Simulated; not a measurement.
# N4H8MnCl2, a composed functional: a self-consistent calculation at fixed positions

Program: an electronic-structure code (development build), plane waves with its own PAW datasets. The cell is a slab in vacuum. It was generated, and needn't be a real material.

## Input

Lengths are in Å, energies in eV and positions fractional. Keys for the starting density, mixing and convergence are left out.

```yaml
crystal:
  lattice:
    - [6.125649, 0.0, 0.0]
    - [0.968012, 4.217942, 0.0]
    - [0.0, 0.0, 18.496492]
  atoms:
    - { symbol: "N", position: [0.91693, 0.780156, 0.234365] }
    - { symbol: "N", position: [0.811919, 0.527127, 0.204205] }
    - { symbol: "N", position: [0.171359, 0.445524, 0.07959] }
    - { symbol: "N", position: [0.274992, 0.692029, 0.110036] }
    - { symbol: H, position: [0.069777, 0.666969, 0.260193] }
    - { symbol: H, position: [0.716315, 0.631576, 0.159827] }
    - { symbol: H, position: [0.027929, 0.557611, 0.053323] }
    - { symbol: H, position: [0.374275, 0.589721, 0.153553] }
    - { symbol: Mn, position: [0.048995, 0.113779, 0.15681] }
    - { symbol: Cl, position: [0.354132, 0.177181, 0.245188] }
    - { symbol: Cl, position: [0.732771, 0.04758, 0.067937] }
    - { symbol: H, position: [0.806572, 0.900156, 0.271896] }
    - { symbol: H, position: [0.7022, 0.46959, 0.242092] }
    - { symbol: H, position: [0.281783, 0.327171, 0.04175] }
    - { symbol: H, position: [0.382316, 0.754527, 0.069812] }
kpoints:
  mp_grid: { grid: [3, 4, 1], shift: [0.5, 0.5, 0.0] }
magnetization:
  spin_polarized: false
scf:
  occupations: { method: fermi_dirac, width: 0.0242 }
  lower_state_search: "off"
hamiltonian:
  pseudopotentials: { kind: paw }
  xc:
    exchange: { pbe: { weight: 1.0, kappa: 0.688, mu: 0.1626 } }
    correlation: pbe
basis:
  ecutwfc: 420
```

## Result

- Free energy: -7658.5636 eV per cell, -510.5709 eV per atom (its zero depends on the PAW datasets)
- Energy extrapolated to zero smearing: -7658.5392 eV per cell
- Valence electrons: 57
- k-points at the start of the run: 6
- Spin: not polarised

Electrons near each atom are the smooth valence density's integral over a sphere (radii in Å: N 1.02, H 0.66, Mn 1.40, Cl 1.28). The spheres may overlap, only waves up to 11 Å⁻¹ are summed, and the values aren't ionic charges.

| Atom | Electrons |
|---|---|
| N 1 | 5.33 |
| N 2 | 5.34 |
| N 3 | 5.41 |
| N 4 | 5.36 |
| H 5 | 0.86 |
| H 6 | 0.89 |
| H 7 | 0.94 |
| H 8 | 0.90 |
| Mn 9 | 14.23 |
| Cl 10 | 6.17 |
| Cl 11 | 6.16 |
| H 12 | 0.94 |
| H 13 | 0.92 |
| H 14 | 0.94 |
| H 15 | 0.87 |

Long-wave Fourier components of the smooth valence density, as its integral over the cell times exp(-iG·r), in electrons:

| h k l | d, Å | Re | Im |
|---|---|---|---|
| 0 0 1 | 18.497 | 28.4 | -42.8 |
| 0 0 2 | 9.248 | -14.4 | -34.0 |
| 0 0 3 | 6.165 | -18.9 | -3.51 |
| 1 0 0 | 5.970 | 15.7 | -4.94 |
| 1 0 1 | 5.682 | 4.76 | -16.6 |
| 1 0 -1 | 5.682 | 11.4 | 9.24 |
| 1 0 2 | 5.016 | -11.4 | -13.4 |
| 1 0 -2 | 5.016 | -1.01 | 11.6 |
| 0 0 4 | 4.624 | -2.91 | 3.08 |
| 1 0 3 | 4.289 | -17.6 | 2.06 |
| 1 0 -3 | 4.289 | -6.63 | 3.79 |
| 0 1 0 | 4.218 | 5.35 | -4.87 |
| 0 1 1 | 4.112 | -1.14 | -7.37 |
| 0 1 -1 | 4.112 | 5.95 | 1.47 |

This state isn't known to be the ground state.
